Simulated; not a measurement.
# Sn4Li4In2Ag2, PBE: a self-consistent calculation at fixed positions

Program: an electronic-structure code (development build), plane waves with its own PAW datasets. The cell is a stack of two films. It was generated, and needn't be a real material.

## Input

Lengths are in Å, energies in eV and positions fractional. Keys for the starting density, mixing and convergence are left out.

```yaml
crystal:
  lattice:
    - [4.827621, -0.016547, 0.002476]
    - [2.42814, -4.039103, -0.03096]
    - [0.007781, 0.11685, 14.919626]
  atoms:
    - { symbol: Sn, position: [0.035807, 0.427046, 0.029999] }
    - { symbol: Sn, position: [0.361113, 0.796169, 0.30521] }
    - { symbol: Li, position: [0.694216, 0.098315, 0.174941] }
    - { symbol: Li, position: [0.042314, 0.422244, 0.435243] }
    - { symbol: In, position: [0.031474, 0.428699, 0.239952] }
    - { symbol: In, position: [0.367091, 0.78554, 0.504051] }
    - { symbol: Li, position: [0.198525, 0.494977, 0.814632] }
    - { symbol: Li, position: [0.198166, 0.519048, 0.618573] }
    - { symbol: Ag, position: [0.541049, 0.841871, 0.915006] }
    - { symbol: Ag, position: [0.848936, 0.179264, 0.711445] }
    - { symbol: Sn, position: [0.871358, 0.167208, 0.911403] }
    - { symbol: Sn, position: [0.529778, 0.844701, 0.720072] }
kpoints:
  mp_grid: { grid: [4, 5, 2], shift: [0.0, 0.5, 0.5] }
magnetization:
  spin_polarized: false
scf:
  occupations: { method: fermi_dirac }
  lower_state_search: "off"
hamiltonian:
  pseudopotentials: { kind: paw }
  xc: pbe
basis:
  ecutwfc: 420
```

## Result

- Free energy: -51292.2588 eV per cell, -4274.3549 eV per atom (its zero depends on the PAW datasets)
- Energy extrapolated to zero smearing: -51292.1887 eV per cell
- Valence electrons: 132
- k-points at the start of the run: 20
- Spin: not polarised

Electrons near each atom are the smooth valence density's integral over a sphere (radii in Å: Sn 1.40, Li 1.40, In 1.40, Ag 1.40). The spheres may overlap, only waves up to 11 Å⁻¹ are summed, and the values aren't ionic charges.

| Atom | Electrons |
|---|---|
| Sn 1 | 12.31 |
| Sn 2 | 12.26 |
| Li 3 | 2.45 |
| Li 4 | 2.54 |
| In 5 | 11.53 |
| In 6 | 11.41 |
| Li 7 | 2.59 |
| Li 8 | 2.66 |
| Ag 9 | 18.19 |
| Ag 10 | 18.12 |
| Sn 11 | 12.42 |
| Sn 12 | 12.29 |

Long-wave Fourier components of the smooth valence density, as its integral over the cell times exp(-iG·r), in electrons:

| h k l | d, Å | Re | Im |
|---|---|---|---|
| 0 0 1 | 14.918 | 15.2 | 21.4 |
| 0 0 2 | 7.459 | -12.5 | 14.3 |
| 0 0 3 | 4.973 | 18.1 | 15.6 |
| 1 1 0 | 4.154 | -4.33 | -37.8 |
| 1 0 0 | 4.129 | 0.19 | 3.71 |
| 0 1 0 | 4.030 | 8.32 | 6.88 |
| 1 1 -1 | 4.010 | -22.5 | -12.1 |
| 1 1 1 | 3.995 | -14.8 | 11.8 |
| 1 0 1 | 3.989 | -14.5 | 6.35 |
| 1 0 -1 | 3.970 | 33.2 | 24.4 |
| 0 1 -1 | 3.906 | -6.06 | -33.0 |
| 0 1 1 | 3.876 | 4.95 | 9.95 |
| 0 0 4 | 3.730 | 25.0 | 25.1 |
| 1 1 -2 | 3.641 | -20.3 | -1.06 |

This state isn't known to be the ground state.
